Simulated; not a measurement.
# Mg3Ge3Pt3, r2SCANh: a self-consistent calculation at fixed positions

Program: an electronic-structure code (development build), plane waves with its own PAW datasets. The cell is a known structure type with other elements put in, at an estimated volume. It was generated, and needn't be a real material.

## Input

Lengths are in Å, energies in eV and positions fractional. Keys for the starting density, mixing and convergence are left out.

```yaml
crystal:
  lattice:
    - [6.959909, 0.0, 0.0]
    - [-3.479954, 6.02746, 0.0]
    - [0.0, 0.0, 3.857374]
  atoms:
    - { symbol: Mg, position: [0.7553, 0.0, 0.5] }
    - { symbol: Mg, position: [0.2447, 0.2447, 0.5] }
    - { symbol: Mg, position: [0.0, 0.7553, 0.5] }
    - { symbol: Ge, position: [0.41136, 0.0, 0.0] }
    - { symbol: Ge, position: [0.58864, 0.58864, 0.0] }
    - { symbol: Ge, position: [0.0, 0.41136, 0.0] }
    - { symbol: Pt, position: [0.0, 0.0, 0.0] }
    - { symbol: Pt, position: [0.3333, 0.6667, 0.5] }
    - { symbol: Pt, position: [0.6667, 0.3333, 0.5] }
kpoints:
  mp_grid: { grid: [2, 2, 3], shift: [0, 0, 0] }
magnetization:
  spin_polarized: false
scf:
  occupations: { method: fermi_dirac, width: 0.0552 }
hamiltonian:
  pseudopotentials: { kind: paw }
  xc: r2scanh
basis:
  ecutwfc: 500
```

## Result

The hybrid ran on the mesh above. Its free energy and density were then corrected to a 3×3×5 mesh, by adding the change that an r2SCAN run showed between the two meshes.

- Free energy: -56295.6881 eV per cell, -6255.0765 eV per atom (its zero depends on the PAW datasets)
- Valence electrons: 126
- k-points at the start of the run: 6
- Spin: not polarised

Electrons near each atom are the smooth valence density's integral over a sphere (radii in Å: Mg 1.40, Ge 1.40, Pt 1.40). The spheres may overlap, only waves up to 11 Å⁻¹ are summed, and the values aren't ionic charges.

| Atom | Electrons |
|---|---|
| Mg 1 | 9.21 |
| Mg 2 | 9.21 |
| Mg 3 | 9.21 |
| Ge 4 | 12.66 |
| Ge 5 | 12.66 |
| Ge 6 | 12.66 |
| Pt 7 | 17.25 |
| Pt 8 | 16.97 |
| Pt 9 | 16.97 |

Long-wave Fourier components of the smooth valence density, as its integral over the cell times exp(-iG·r), in electrons:

| h k l | d, Å | Re | Im |
|---|---|---|---|
| 1 0 0 | 6.027 | 0.82 | 0.00 |
| 0 1 0 | 6.027 | 0.82 | 0.00 |
| 1 -1 0 | 6.027 | 0.80 | 0.00 |
| 0 0 1 | 3.857 | -3.98 | 0.00 |
| 1 1 0 | 3.480 | 17.0 | -5.73 |
| 1 -2 0 | 3.480 | 17.0 | -5.72 |
| 2 -1 0 | 3.480 | 17.0 | 5.72 |
| 1 0 1 | 3.249 | 8.57 | 0.00 |
| 1 0 -1 | 3.249 | 8.57 | 0.00 |
| 0 1 1 | 3.249 | 8.57 | 0.00 |
| 0 1 -1 | 3.249 | 8.57 | 0.00 |
| 1 -1 1 | 3.249 | 8.58 | 0.00 |
| 1 -1 -1 | 3.249 | 8.58 | 0.00 |
| 2 0 0 | 3.014 | 11.1 | 0.00 |

This state isn't known to be the ground state.
